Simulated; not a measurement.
# Cu2Ag2Se4, PBE: a self-consistent calculation at fixed positions

Program: an electronic-structure code (development build), plane waves with its own PAW datasets. The cell is a known structure type with other elements put in, then strained and with its atoms displaced. It was generated, and needn't be a real material.

## Input

Lengths are in Å, energies in eV and positions fractional. Keys for the starting density, mixing and convergence are left out.

```yaml
crystal:
  lattice:
    - [0.030698, 5.846137, -0.236736]
    - [5.43427, 0.030698, -0.044753]
    - [2.776392, 3.170683, -5.648623]
  atoms:
    - { symbol: Cu, position: [0.001367, 0.028818, 0.988733] }
    - { symbol: Cu, position: [0.758246, 0.2522, 0.483187] }
    - { symbol: Ag, position: [0.515564, 0.52389, 0.993585] }
    - { symbol: Ag, position: [0.248311, 0.761242, 0.499462] }
    - { symbol: Se, position: [0.406263, 0.403789, 0.727961] }
    - { symbol: Se, position: [0.611089, 0.120043, 0.273687] }
    - { symbol: Se, position: [0.870453, 0.889916, 0.749011] }
    - { symbol: Se, position: [0.134448, 0.625179, 0.262606] }
kpoints:
  mp_grid: { grid: [4, 4, 4], shift: [0.0, 0.0, 0.0] }
magnetization:
  spin_polarized: false
scf:
  occupations: { method: fermi_dirac }
  lower_state_search: "off"
hamiltonian:
  pseudopotentials: { kind: paw }
  xc: pbe
basis:
  ecutwfc: 420
```

## Result

- Free energy: -50306.5382 eV per cell, -6288.3173 eV per atom (its zero depends on the PAW datasets)
- Energy extrapolated to zero smearing: -50306.4401 eV per cell
- Valence electrons: 140
- k-points at the start of the run: 36
- Spin: not polarised

Electrons near each atom are the smooth valence density's integral over a sphere (radii in Å: Cu 1.40, Ag 1.40, Se 1.40). The spheres may overlap, only waves up to 11 Å⁻¹ are summed, and the values aren't ionic charges.

| Atom | Electrons |
|---|---|
| Cu 1 | 18.40 |
| Cu 2 | 18.66 |
| Ag 3 | 18.37 |
| Ag 4 | 18.46 |
| Se 5 | 15.10 |
| Se 6 | 15.22 |
| Se 7 | 15.30 |
| Se 8 | 15.17 |

Long-wave Fourier components of the smooth valence density, as its integral over the cell times exp(-iG·r), in electrons:

| h k l | d, Å | Re | Im |
|---|---|---|---|
| 0 0 1 | 5.494 | -5.17 | 0.07 |
| 1 0 1 | 5.336 | -0.09 | 1.14 |
| 1 0 0 | 4.983 | -1.33 | 3.22 |
| 0 1 1 | 4.901 | -1.54 | 1.60 |
| 0 1 0 | 4.841 | 1.33 | -0.40 |
| 1 1 1 | 3.995 | -0.14 | -3.20 |
| 1 -1 0 | 3.956 | -0.24 | 4.32 |
| 1 1 2 | 3.341 | 50.6 | -47.3 |
| 1 -1 1 | 3.280 | 56.0 | 52.5 |
| 1 0 2 | 3.223 | -0.76 | 4.13 |
| 1 -1 -1 | 3.144 | 57.4 | -43.6 |
| 1 1 0 | 3.131 | 59.0 | 35.9 |
| 0 1 2 | 3.059 | 5.20 | 0.66 |
| 0 1 -1 | 3.015 | 3.62 | 2.61 |

This state isn't known to be the ground state.
